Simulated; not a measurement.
# Ba2FeMoO6, PBE: a self-consistent calculation at fixed positions

Program: an electronic-structure code (development build), plane waves with its own PAW datasets. The cell is strained, with displaced atoms. It was generated, and needn't be a real material.

## Input

Lengths are in Å, energies in eV and positions fractional. Keys for the starting density, mixing and convergence are left out.

```yaml
crystal:
  lattice:
    - [-0.01376, 4.122548, 4.121]
    - [4.099977, -0.105158, 4.212398]
    - [3.910893, 4.024862, 0.083926]
  atoms:
    - { symbol: Ba, position: [0.239778, 0.2639, 0.25674] }
    - { symbol: Ba, position: [0.72687, 0.729623, 0.806146] }
    - { symbol: Fe, position: [0.504987, 0.47839, 0.537322] }
    - { symbol: Mo, position: [0.993916, 0.008259, 0.98147] }
    - { symbol: O, position: [0.729718, 0.263704, 0.265166] }
    - { symbol: O, position: [0.248679, 0.758278, 0.277688] }
    - { symbol: O, position: [0.278816, 0.764295, 0.754034] }
    - { symbol: O, position: [0.77049, 0.222748, 0.7443] }
    - { symbol: O, position: [0.251841, 0.228121, 0.742858] }
    - { symbol: O, position: [0.742561, 0.717495, 0.281106] }
kpoints:
  mp_grid: { grid: [4, 4, 4], shift: [0.5, 0.5, 0.5] }
magnetization:
  spin_polarized: false
scf:
  occupations: { method: fermi_dirac }
  lower_state_search: "off"
hamiltonian:
  pseudopotentials: { kind: paw }
  xc: pbe
total_charge: -2
basis:
  ecutwfc: 420
```

## Result

- Free energy: -24720.7730 eV per cell, -2472.0773 eV per atom (its zero depends on the PAW datasets)
- Energy extrapolated to zero smearing: -24720.6095 eV per cell
- Valence electrons: 88
- k-points at the start of the run: 32
- Spin: not polarised

Electrons near each atom are the smooth valence density's integral over a sphere (radii in Å: Ba 1.40, Fe 1.40, Mo 1.40, O 0.95). The spheres may overlap, only waves up to 11 Å⁻¹ are summed, and the values aren't ionic charges.

| Atom | Electrons |
|---|---|
| Ba 1 | 7.52 |
| Ba 2 | 7.53 |
| Fe 3 | 16.32 |
| Mo 4 | 13.35 |
| O 5 | 5.70 |
| O 6 | 5.65 |
| O 7 | 5.76 |
| O 8 | 5.78 |
| O 9 | 5.73 |
| O 10 | 5.68 |

Long-wave Fourier components of the smooth valence density, as its integral over the cell times exp(-iG·r), in electrons:

| h k l | d, Å | Re | Im |
|---|---|---|---|
| 0 1 0 | 4.869 | -3.41 | -2.36 |
| 1 0 0 | 4.724 | -4.82 | 0.76 |
| 1 1 1 | 4.703 | -2.80 | 2.72 |
| 0 0 1 | 4.573 | -3.82 | 4.06 |
| 1 0 1 | 4.122 | 22.1 | -1.09 |
| 1 1 0 | 4.122 | 22.7 | -3.26 |
| 0 1 1 | 4.006 | 22.4 | 3.61 |
| 1 -1 0 | 2.947 | 16.6 | -1.51 |
| 1 2 1 | 2.937 | 16.8 | -0.19 |
| 0 1 -1 | 2.915 | 15.4 | 0.63 |
| 2 1 1 | 2.914 | 15.7 | -2.26 |
| 1 0 -1 | 2.813 | 15.0 | 2.43 |
| 1 1 2 | 2.804 | 14.7 | -0.42 |
| 1 -1 1 | 2.525 | -4.70 | 5.63 |

This state isn't known to be the ground state.
